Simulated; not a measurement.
# O4H4Li4, RPBE: a self-consistent calculation at fixed positions

Program: an electronic-structure code (development build), plane waves with its own PAW datasets. The cell is strained, with displaced atoms. It was generated, and needn't be a real material.

## Input

Lengths are in Å, energies in eV and positions fractional. Keys for the starting density, mixing and convergence are left out.

```yaml
crystal:
  lattice:
    - [3.501509, -0.062433, -4.31593]
    - [-0.024022, 3.48131, 0.031428]
    - [3.464163, 0.01439, 4.285374]
  atoms:
    - { symbol: O, position: [0.405793, 0.485517, 0.601675] }
    - { symbol: O, position: [0.898956, 0.482736, 0.093652] }
    - { symbol: O, position: [0.347264, 0.991593, 0.14661] }
    - { symbol: O, position: [0.846258, 0.990746, 0.657031] }
    - { symbol: H, position: [0.296745, 0.505504, 0.713064] }
    - { symbol: H, position: [0.800816, 0.491477, 0.203697] }
    - { symbol: H, position: [0.450178, 8.0e-06, 0.044969] }
    - { symbol: H, position: [0.953447, 0.998504, 0.552269] }
    - { symbol: Li, position: [0.999701, 0.99773, 0.998069] }
    - { symbol: Li, position: [0.505846, 0.002097, 0.498605] }
    - { symbol: Li, position: [0.250696, 0.501294, 0.255672] }
    - { symbol: Li, position: [0.746965, 0.505234, 0.763138] }
kpoints:
  mp_grid: { grid: [4, 5, 4], shift: [0.5, 0.0, 0.0] }
magnetization:
  spin_polarized: false
scf:
  occupations: { method: methfessel_paxton, width: 0.2604 }
  lower_state_search: "off"
hamiltonian:
  pseudopotentials: { kind: paw }
  xc: rpbe
basis:
  ecutwfc: 420
```

## Result

- Free energy: -3170.4794 eV per cell, -264.2066 eV per atom (its zero depends on the PAW datasets)
- Energy extrapolated to zero smearing: -3170.4794 eV per cell
- Valence electrons: 40
- k-points at the start of the run: 40
- Spin: not polarised

Electrons near each atom are the smooth valence density's integral over a sphere (radii in Å: O 0.95, H 0.66, Li 1.40). The spheres may overlap, only waves up to 11 Å⁻¹ are summed, and the values aren't ionic charges.

| Atom | Electrons |
|---|---|
| O 1 | 5.92 |
| O 2 | 5.98 |
| O 3 | 5.99 |
| O 4 | 5.96 |
| H 5 | 1.11 |
| H 6 | 1.27 |
| H 7 | 1.33 |
| H 8 | 1.22 |
| Li 9 | 3.99 |
| Li 10 | 3.88 |
| Li 11 | 3.82 |
| Li 12 | 4.08 |

Long-wave Fourier components of the smooth valence density, as its integral over the cell times exp(-iG·r), in electrons:

| h k l | d, Å | Re | Im |
|---|---|---|---|
| 1 0 0 | 5.435 | -0.20 | 0.30 |
| 0 0 1 | 5.390 | 0.65 | 0.51 |
| 1 0 -1 | 4.300 | 14.1 | 0.13 |
| 1 0 1 | 3.482 | -0.01 | 0.04 |
| 0 1 0 | 3.481 | 0.05 | -0.37 |
| 1 -1 0 | 2.961 | 0.08 | -0.09 |
| 0 1 1 | 2.925 | -0.14 | -0.03 |
| 0 1 -1 | 2.923 | 0.14 | -0.06 |
| 1 1 0 | 2.902 | 0.14 | -0.09 |
| 1 -1 -1 | 2.729 | -1.24 | -17.7 |
| 2 0 0 | 2.718 | -0.10 | 17.2 |
| 0 0 2 | 2.695 | 0.05 | -16.8 |
| 1 1 -1 | 2.682 | 1.33 | -17.5 |
| 2 0 -1 | 2.659 | -0.26 | 0.45 |

This state isn't known to be the ground state.
